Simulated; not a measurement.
# Cl8Tl2PdHg2, r2SCAN: a self-consistent calculation at fixed positions

Program: an electronic-structure code (development build), plane waves with its own PAW datasets. The cell is strained, with displaced atoms. It was generated, and needn't be a real material.

## Input

Lengths are in Å, energies in eV and positions fractional. Keys for the starting density, mixing and convergence are left out.

```yaml
crystal:
  lattice:
    - [5.788145, 3.332297, -0.024383]
    - [5.876715, -3.481818, 0.014517]
    - [3.321552, 0.010736, -9.118742]
  atoms:
    - { symbol: Cl, position: [0.904779, 0.922781, 0.705993] }
    - { symbol: Cl, position: [0.079374, 0.077513, 0.303756] }
    - { symbol: Tl, position: [0.390513, 0.40509, 0.841478] }
    - { symbol: Tl, position: [0.594509, 0.608974, 0.167719] }
    - { symbol: Pd, position: [0.984257, 0.021327, 0.995965] }
    - { symbol: Cl, position: [0.343922, 0.338898, 0.489356] }
    - { symbol: Cl, position: [0.64739, 0.659189, 0.502856] }
    - { symbol: Hg, position: [0.143824, 0.126003, 0.593785] }
    - { symbol: Hg, position: [0.870091, 0.840897, 0.398444] }
    - { symbol: Cl, position: [0.896776, 0.382157, 0.868439] }
    - { symbol: Cl, position: [0.621931, 0.102491, 0.141771] }
    - { symbol: Cl, position: [0.12696, 0.622014, 0.126859] }
    - { symbol: Cl, position: [0.394787, 0.882525, 0.865593] }
kpoints:
  mp_grid: { grid: [3, 3, 2], shift: [0.0, 0.5, 0.0] }
magnetization:
  spin_polarized: false
scf:
  occupations: { method: fermi_dirac, width: 0.1398 }
  lower_state_search: "off"
hamiltonian:
  pseudopotentials: { kind: paw }
  xc: r2scan
basis:
  ecutwfc: 500
```

## Result

- Free energy: -66238.2144 eV per cell, -5095.2473 eV per atom (its zero depends on the PAW datasets)
- Energy extrapolated to zero smearing: -66238.2094 eV per cell
- Valence electrons: 140
- k-points at the start of the run: 10
- Spin: not polarised

Electrons near each atom are the smooth valence density's integral over a sphere (radii in Å: Cl 1.28, Tl 1.40, Pd 1.40, Hg 1.40). The spheres may overlap, only waves up to 11 Å⁻¹ are summed, and the values aren't ionic charges.

| Atom | Electrons |
|---|---|
| Cl 1 | 6.17 |
| Cl 2 | 6.17 |
| Tl 3 | 11.10 |
| Tl 4 | 11.10 |
| Pd 5 | 17.26 |
| Cl 6 | 6.25 |
| Cl 7 | 6.28 |
| Hg 8 | 18.52 |
| Hg 9 | 18.55 |
| Cl 10 | 6.24 |
| Cl 11 | 6.24 |
| Cl 12 | 6.19 |
| Cl 13 | 6.18 |

Long-wave Fourier components of the smooth valence density, as its integral over the cell times exp(-iG·r), in electrons:

| h k l | d, Å | Re | Im |
|---|---|---|---|
| 0 0 1 | 9.116 | -0.82 | -0.92 |
| 0 1 0 | 5.859 | 24.7 | 1.36 |
| 1 0 0 | 5.713 | 24.3 | -0.10 |
| 1 1 1 | 5.623 | 34.6 | 1.57 |
| 1 1 0 | 5.477 | 13.7 | -0.66 |
| 0 1 1 | 5.371 | 12.9 | -1.61 |
| 1 0 1 | 5.313 | 12.1 | 2.09 |
| 0 1 -1 | 4.580 | -26.1 | -3.54 |
| 0 0 2 | 4.558 | 16.1 | 2.85 |
| 1 0 -1 | 4.476 | -24.7 | 1.43 |
| 1 1 2 | 4.304 | -17.9 | -3.59 |
| 1 1 -1 | 4.113 | 12.5 | 0.41 |
| 0 1 2 | 3.945 | 4.98 | -4.96 |
| 1 0 2 | 3.944 | 6.73 | 1.05 |

This state isn't known to be the ground state.
